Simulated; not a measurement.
# Sr6Ga2F6, a composed functional: a self-consistent calculation at fixed positions

Program: an electronic-structure code (development build), plane waves with its own PAW datasets. The cell is a known structure type with other elements put in, at an estimated volume. It was generated, and needn't be a real material.

## Input

Lengths are in Å, energies in eV and positions fractional. Keys for the starting density, mixing and convergence are left out.

```yaml
crystal:
  lattice:
    - [7.822802, 0.0, 0.0]
    - [-3.911401, 6.774749, 0.0]
    - [0.0, 0.0, 5.580348]
  atoms:
    - { symbol: Sr, position: [0.35678, 0.28378, 0.25] }
    - { symbol: Sr, position: [0.073, 0.35678, 0.75] }
    - { symbol: Sr, position: [0.71622, 0.073, 0.25] }
    - { symbol: Sr, position: [0.64322, 0.71622, 0.75] }
    - { symbol: Sr, position: [0.927, 0.64322, 0.25] }
    - { symbol: Sr, position: [0.28378, 0.927, 0.75] }
    - { symbol: Ga, position: [0.3333, 0.6667, 0.25] }
    - { symbol: Ga, position: [0.6666, 0.3333, 0.75] }
    - { symbol: F, position: [0.0922, 0.3988, 0.25] }
    - { symbol: F, position: [0.6934, 0.0922, 0.75] }
    - { symbol: F, position: [0.6012, 0.6934, 0.25] }
    - { symbol: F, position: [0.9078, 0.6012, 0.75] }
    - { symbol: F, position: [0.3066, 0.9078, 0.25] }
    - { symbol: F, position: [0.3988, 0.3066, 0.75] }
kpoints:
  mp_grid: { grid: [3, 3, 3], shift: [0.0, 0.0, 0.5] }
magnetization:
  spin_polarized: false
scf:
  occupations: { method: fermi_dirac }
  lower_state_search: "off"
hamiltonian:
  pseudopotentials: { kind: paw }
  xc: { exchange: r2scan, correlation: pbesol }
basis:
  ecutwfc: 500
```

## Result

- Free energy: -33839.9747 eV per cell, -2417.1410 eV per atom (its zero depends on the PAW datasets)
- Energy extrapolated to zero smearing: -33839.8798 eV per cell
- Valence electrons: 128
- k-points at the start of the run: 10
- Spin: not polarised

Electrons near each atom are the smooth valence density's integral over a sphere (radii in Å: Sr 1.40, Ga 1.40, F 0.96). The spheres may overlap, only waves up to 11 Å⁻¹ are summed, and the values aren't ionic charges.

| Atom | Electrons |
|---|---|
| Sr 1 | 8.02 |
| Sr 2 | 8.02 |
| Sr 3 | 8.03 |
| Sr 4 | 8.02 |
| Sr 5 | 8.02 |
| Sr 6 | 8.03 |
| Ga 7 | 12.41 |
| Ga 8 | 12.41 |
| F 9 | 6.77 |
| F 10 | 6.77 |
| F 11 | 6.77 |
| F 12 | 6.77 |
| F 13 | 6.77 |
| F 14 | 6.77 |

Long-wave Fourier components of the smooth valence density, as its integral over the cell times exp(-iG·r), in electrons:

| h k l | d, Å | Re | Im |
|---|---|---|---|
| 0 1 0 | 6.775 | -14.9 | 0.00 |
| 1 0 0 | 6.775 | -14.9 | 0.00 |
| 1 -1 0 | 6.775 | -14.9 | 0.00 |
| 0 1 1 | 4.307 | 21.2 | 0.00 |
| 0 1 -1 | 4.307 | -21.2 | 0.00 |
| 1 0 1 | 4.307 | -21.2 | -0.01 |
| 1 0 -1 | 4.307 | 21.2 | 0.01 |
| 1 -1 1 | 4.307 | 21.2 | 0.01 |
| 1 -1 -1 | 4.307 | -21.2 | -0.01 |
| 1 1 0 | 3.911 | -6.60 | 0.01 |
| 1 -2 0 | 3.911 | -6.60 | 0.01 |
| 2 -1 0 | 3.911 | -6.60 | 0.01 |
| 0 2 0 | 3.387 | -15.9 | 0.00 |
| 2 0 0 | 3.387 | -15.9 | -0.01 |

This state isn't known to be the ground state.
